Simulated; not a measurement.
# Ag2, a composed functional: a self-consistent calculation at fixed positions

Program: an electronic-structure code (development build), plane waves with its own PAW datasets. The system is an isolated atom, molecule or cluster in a periodic box.

## Input

Lengths are in Å, energies in eV and positions fractional. Keys for the starting density, mixing and convergence are left out.

```yaml
crystal:
  lattice:
    - [12.854259, 0.0, 0.0]
    - [0.0, 8.928598, 0.0]
    - [0.0, 0.0, 14.401573]
  atoms:
    - { symbol: Ag, position: [0.59057, 0.206274, 0.905256] }
    - { symbol: Ag, position: [0.489479, 0.153193, 0.736278] }
kpoints:
  mp_grid: { grid: [1, 1, 1], shift: [0.0, 0.0, 0.0] }
magnetization:
  spin_polarized: false
scf:
  occupations: { method: fermi_dirac }
  lower_state_search: "off"
hamiltonian:
  pseudopotentials: { kind: paw }
  xc: { exchange: { pbe: 0.28, slater: 0.72 }, correlation: pbe }
basis:
  ecutwfc: 420
```

## Result

- Free energy: -14907.8016 eV per cell, -7453.9008 eV per atom (its zero depends on the PAW datasets)
- Energy extrapolated to zero smearing: -14907.8015 eV per cell
- Valence electrons: 38
- k-points at the start of the run: 1
- Spin: not polarised

Electrons near each atom are the smooth valence density's integral over a sphere (radii in Å: Ag 1.40). The spheres may overlap, only waves up to 11 Å⁻¹ are summed, and the values aren't ionic charges.

| Atom | Electrons |
|---|---|
| Ag 1 | 17.83 |
| Ag 2 | 17.83 |

Long-wave Fourier components of the smooth valence density, as its integral over the cell times exp(-iG·r), in electrons:

| h k l | d, Å | Re | Im |
|---|---|---|---|
| 0 0 1 | 14.402 | 13.8 | 29.1 |
| 1 0 0 | 12.854 | -34.1 | 8.76 |
| 1 0 1 | 9.590 | -15.5 | -18.6 |
| 1 0 -1 | 9.590 | -6.81 | 34.8 |
| 0 1 0 | 8.929 | 15.2 | -32.1 |
| 0 1 1 | 7.588 | 27.2 | -0.09 |
| 0 1 -1 | 7.588 | -20.9 | -25.6 |
| 1 1 0 | 7.333 | -5.89 | 30.6 |
| 1 -1 0 | 7.333 | -22.2 | -26.7 |
| 0 0 2 | 7.201 | -10.9 | 13.5 |
| 1 1 1 | 6.535 | -17.8 | 4.64 |
| 1 1 -1 | 6.535 | 27.7 | 20.4 |
| 1 -1 1 | 6.535 | 11.3 | -24.4 |
| 1 -1 -1 | 6.535 | -31.1 | 7.88 |

This state isn't known to be the ground state.
